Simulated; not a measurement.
# O, PBE: a self-consistent calculation at fixed positions

Program: an electronic-structure code (development build), plane waves with its own PAW datasets. The system is an isolated atom, molecule or cluster in a periodic box.

## Input

Lengths are in Å, energies in eV and positions fractional. Keys for the starting density, mixing and convergence are left out.

```yaml
crystal:
  lattice:
    - [7.281418, 0.0, 0.0]
    - [0.0, 6.13344, 0.0]
    - [0.0, 0.0, 6.266723]
  atoms:
    - { symbol: O, position: [0.608246, 0.116873, 0.863666] }
kpoints:
  mp_grid: { grid: [1, 1, 1], shift: [0.0, 0.0, 0.0] }
magnetization:
  spin_polarized: false
scf:
  occupations: { method: fermi_dirac }
  lower_state_search: "off"
hamiltonian:
  pseudopotentials: { kind: paw }
  xc: pbe
basis:
  ecutwfc: 420
```

## Result

- Free energy: -560.3324 eV per cell, -560.3324 eV per atom (its zero depends on the PAW datasets)
- Energy extrapolated to zero smearing: -560.1414 eV per cell
- Valence electrons: 6
- k-points at the start of the run: 1
- Spin: not polarised

Electrons near each atom are the smooth valence density's integral over a sphere (radii in Å: O 0.95). The spheres may overlap, only waves up to 11 Å⁻¹ are summed, and the values aren't ionic charges.

| Atom | Electrons |
|---|---|
| O 1 | 5.00 |

Long-wave Fourier components of the smooth valence density, as its integral over the cell times exp(-iG·r), in electrons:

| h k l | d, Å | Re | Im |
|---|---|---|---|
| 1 0 0 | 7.281 | -4.36 | 3.53 |
| 0 0 1 | 6.267 | 3.59 | 4.15 |
| 0 1 0 | 6.133 | 4.06 | -3.66 |
| 1 0 1 | 4.750 | -5.07 | -0.90 |
| 1 0 -1 | 4.750 | -0.17 | 5.15 |
| 1 1 0 | 4.691 | -0.80 | 5.07 |
| 1 -1 0 | 4.691 | -5.12 | -0.28 |
| 0 1 1 | 4.383 | 4.98 | 0.61 |
| 0 1 -1 | 4.383 | -0.10 | -5.02 |
| 1 1 1 | 3.755 | -4.01 | 2.50 |
| 1 1 -1 | 3.755 | 3.04 | 3.61 |
| 1 -1 1 | 3.755 | -2.90 | -3.73 |
| 1 -1 -1 | 3.755 | -3.28 | 3.40 |
| 2 0 0 | 3.641 | 0.97 | -4.55 |

This state isn't known to be the ground state.
